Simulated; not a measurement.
# Ag6Sn2, a composed functional: a self-consistent calculation at fixed positions

Program: an electronic-structure code (development build), plane waves with its own PAW datasets. The cell is a known structure type with other elements put in, then strained and with its atoms displaced. It was generated, and needn't be a real material.

## Input

Lengths are in Å, energies in eV and positions fractional. Keys for the starting density, mixing and convergence are left out.

```yaml
crystal:
  lattice:
    - [5.28445, 0.011078, -0.039335]
    - [0.011078, 5.339623, -0.021978]
    - [-0.039335, -0.021978, 5.348062]
  atoms:
    - { symbol: Ag, position: [0.242873, 0.011453, 0.498975] }
    - { symbol: Ag, position: [0.496266, 0.73983, 0.000757] }
    - { symbol: Ag, position: [0.760521, 0.006777, 0.512007] }
    - { symbol: Ag, position: [0.48761, 0.278014, 0.000282] }
    - { symbol: Ag, position: [0.012443, 0.505779, 0.77702] }
    - { symbol: Ag, position: [0.015194, 0.495913, 0.25338] }
    - { symbol: Sn, position: [0.994613, 0.996893, 0.008484] }
    - { symbol: Sn, position: [0.515431, 0.492254, 0.492814] }
kpoints:
  mp_grid: { grid: [4, 4, 4], shift: [0.5, 0.0, 0.5] }
magnetization:
  spin_polarized: false
scf:
  occupations: { method: fermi_dirac }
  lower_state_search: "off"
hamiltonian:
  pseudopotentials: { kind: paw }
  xc: { exchange: pbe, correlation: pbe }
basis:
  ecutwfc: 420
```

## Result

- Free energy: -57590.8231 eV per cell, -7198.8529 eV per atom (its zero depends on the PAW datasets)
- Energy extrapolated to zero smearing: -57590.7643 eV per cell
- Valence electrons: 142
- k-points at the start of the run: 32
- Spin: not polarised

Electrons near each atom are the smooth valence density's integral over a sphere (radii in Å: Ag 1.40, Sn 1.40). The spheres may overlap, only waves up to 11 Å⁻¹ are summed, and the values aren't ionic charges.

| Atom | Electrons |
|---|---|
| Ag 1 | 18.11 |
| Ag 2 | 18.13 |
| Ag 3 | 18.12 |
| Ag 4 | 18.14 |
| Ag 5 | 18.12 |
| Ag 6 | 18.13 |
| Sn 7 | 12.25 |
| Sn 8 | 12.25 |

Long-wave Fourier components of the smooth valence density, as its integral over the cell times exp(-iG·r), in electrons:

| h k l | d, Å | Re | Im |
|---|---|---|---|
| 0 0 1 | 5.348 | 2.47 | -0.33 |
| 0 1 0 | 5.340 | -3.97 | -1.82 |
| 1 0 0 | 5.284 | 1.82 | -3.05 |
| 0 1 -1 | 3.794 | -14.5 | 1.48 |
| 1 0 -1 | 3.787 | -7.82 | -2.08 |
| 1 1 0 | 3.764 | -5.72 | 2.62 |
| 0 1 1 | 3.763 | -16.1 | 3.74 |
| 1 -1 0 | 3.748 | -3.42 | 1.65 |
| 1 0 1 | 3.731 | -10.6 | -2.26 |
| 1 1 -1 | 3.102 | 1.09 | 1.67 |
| 1 -1 -1 | 3.076 | 0.17 | 2.45 |
| 1 -1 1 | 3.062 | 0.09 | 1.02 |
| 1 1 1 | 3.054 | -2.18 | 0.68 |
| 0 0 2 | 2.674 | 38.0 | 2.48 |

This state isn't known to be the ground state.
